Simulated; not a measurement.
# Cl4Ti2, a composed functional +U: a self-consistent calculation at fixed positions

Program: an electronic-structure code (development build), plane waves with its own PAW datasets. The cell is a known structure type with other elements put in, then strained and with its atoms displaced. It was generated, and needn't be a real material.

## Input

Lengths are in Å, energies in eV and positions fractional. Keys for the starting density, mixing and convergence are left out.

```yaml
crystal:
  lattice:
    - [-0.015985, -0.009387, 5.381954]
    - [5.390578, 0.010799, -0.01606]
    - [2.71337, 5.042169, -2.707817]
  atoms:
    - { symbol: Cl, position: [0.1271, 0.106179, 0.241831] }
    - { symbol: Cl, position: [0.895417, 0.898974, 0.775942] }
    - { symbol: Cl, position: [0.386633, 0.329847, 0.776613] }
    - { symbol: Cl, position: [0.622494, 0.666922, 0.238927] }
    - { symbol: Ti, position: [0.257478, 0.994813, 0.999622], spin: 1.0 }
    - { symbol: Ti, position: [0.758434, 0.002595, 0.999894], spin: -1.0 }
kpoints:
  mp_grid: { grid: [4, 4, 4], shift: [0.5, 0.5, 0.5] }
magnetization:
  spin_polarized: true
scf:
  occupations: { method: fermi_dirac }
hamiltonian:
  pseudopotentials: { kind: paw }
  xc: { exchange: { rpbe: 0.68, slater: 0.32 }, correlation: pbe }
  hubbard:
    projectors: all-electron-ortho-atomic
    sites: [{ species: Ti, l: d, u_eff: 4.13 }]
basis:
  ecutwfc: 420
```

## Result

- Free energy: -9216.6008 eV per cell, -1536.1001 eV per atom (its zero depends on the PAW datasets)
- Energy extrapolated to zero smearing: -9216.6007 eV per cell
- Valence electrons: 52
- k-points at the start of the run: 32
- Spin: collinear
- Total spin moment of the cell: about 0.0 μB

Electrons near each atom are the smooth valence density's integral over a sphere (radii in Å: Cl 1.28, Ti 1.40). The spheres may overlap, only waves up to 11 Å⁻¹ are summed, and the values aren't ionic charges. The spin moments are the program's own, from other spheres that don't overlap.

| Atom | Electrons | Spin moment, μB |
|---|---|---|
| Cl 1 | 6.46 | 0.00 |
| Cl 2 | 6.58 | 0.00 |
| Cl 3 | 6.56 | 0.00 |
| Cl 4 | 6.53 | 0.00 |
| Ti 5 | 12.13 | 1.10 |
| Ti 6 | 11.98 | -1.12 |

Long-wave Fourier components of the smooth valence density, as its integral over the cell times exp(-iG·r), in electrons:

| h k l | d, Å | Re | Im |
|---|---|---|---|
| 0 0 1 | 5.032 | 22.0 | -0.13 |
| 0 1 1 | 4.760 | 22.2 | 0.23 |
| 1 0 -1 | 4.753 | -0.13 | -0.28 |
| 0 1 0 | 4.744 | 22.3 | -0.05 |
| 1 0 0 | 4.739 | 0.14 | -0.36 |
| 1 -1 -1 | 3.820 | -0.52 | 0.00 |
| 1 1 0 | 3.797 | 0.13 | -0.15 |
| 1 -1 -2 | 3.050 | -14.6 | -0.80 |
| 1 -1 0 | 3.035 | 13.8 | -0.65 |
| 1 1 1 | 3.032 | -13.6 | 1.44 |
| 1 1 -1 | 3.031 | 14.4 | -0.05 |
| 0 1 2 | 2.853 | 12.8 | 0.57 |
| 1 0 -2 | 2.851 | -0.17 | 0.07 |
| 0 1 -1 | 2.843 | 12.7 | -0.11 |

This state isn't known to be the ground state.
